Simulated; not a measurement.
# TlCs2F6Hg, r2SCAN: a self-consistent calculation at fixed positions

Program: an electronic-structure code (development build), plane waves with its own PAW datasets. The cell is a known structure type with other elements put in, at an estimated volume. It was generated, and needn't be a real material.

## Input

Lengths are in Å, energies in eV and positions fractional. Keys for the starting density, mixing and convergence are left out.

```yaml
crystal:
  lattice:
    - [0.0, 4.7708, 4.7708]
    - [4.7708, 0.0, 4.7708]
    - [4.7708, 4.7708, 0.0]
  atoms:
    - { symbol: Tl, position: [0.5, 0.5, 0.5] }
    - { symbol: Cs, position: [0.25, 0.25, 0.25] }
    - { symbol: Cs, position: [0.75, 0.75, 0.75] }
    - { symbol: F, position: [0.77, 0.23, 0.23] }
    - { symbol: F, position: [0.23, 0.77, 0.23] }
    - { symbol: F, position: [0.23, 0.77, 0.77] }
    - { symbol: F, position: [0.77, 0.23, 0.77] }
    - { symbol: F, position: [0.23, 0.23, 0.77] }
    - { symbol: F, position: [0.77, 0.77, 0.23] }
    - { symbol: Hg, position: [0.0, 0.0, 0.0] }
kpoints:
  mp_grid: { grid: [3, 3, 3], shift: [0.0, 0.0, 0.0] }
magnetization:
  spin_polarized: false
scf:
  occupations: { method: gaussian, width: 0.0686 }
  lower_state_search: "off"
hamiltonian:
  pseudopotentials: { kind: paw }
  xc: r2scan
basis:
  ecutwfc: 500
```

## Result

- Free energy: -41521.5166 eV per cell, -4152.1517 eV per atom (its zero depends on the PAW datasets)
- Energy extrapolated to zero smearing: -41521.5131 eV per cell
- Valence electrons: 93
- k-points at the start of the run: 4
- Spin: not polarised

Electrons near each atom are the smooth valence density's integral over a sphere (radii in Å: Tl 1.40, Cs 1.40, F 0.96, Hg 1.40). The spheres may overlap, only waves up to 11 Å⁻¹ are summed, and the values aren't ionic charges.

| Atom | Electrons |
|---|---|
| Tl 1 | 11.03 |
| Cs 2 | 6.66 |
| Cs 3 | 6.66 |
| F 4 | 6.67 |
| F 5 | 6.67 |
| F 6 | 6.67 |
| F 7 | 6.67 |
| F 8 | 6.67 |
| F 9 | 6.67 |
| Hg 10 | 18.52 |

Long-wave Fourier components of the smooth valence density, as its integral over the cell times exp(-iG·r), in electrons:

| h k l | d, Å | Re | Im |
|---|---|---|---|
| 0 0 1 | 5.509 | 11.6 | 0.00 |
| 0 1 0 | 5.509 | 11.6 | 0.00 |
| 1 0 0 | 5.509 | 11.6 | 0.00 |
| 1 1 1 | 5.509 | 11.6 | 0.00 |
| 0 1 1 | 4.771 | 28.1 | 0.00 |
| 1 0 1 | 4.771 | 28.1 | 0.00 |
| 1 1 0 | 4.771 | 28.1 | 0.00 |
| 0 1 -1 | 3.373 | 17.6 | 0.00 |
| 1 0 -1 | 3.373 | 17.6 | 0.00 |
| 1 1 2 | 3.373 | 17.6 | 0.00 |
| 1 2 1 | 3.373 | 17.6 | 0.00 |
| 1 -1 0 | 3.373 | 17.6 | 0.00 |
| 2 1 1 | 3.373 | 17.6 | 0.00 |
| 0 1 2 | 2.877 | 4.14 | 0.00 |

This state isn't known to be the ground state.
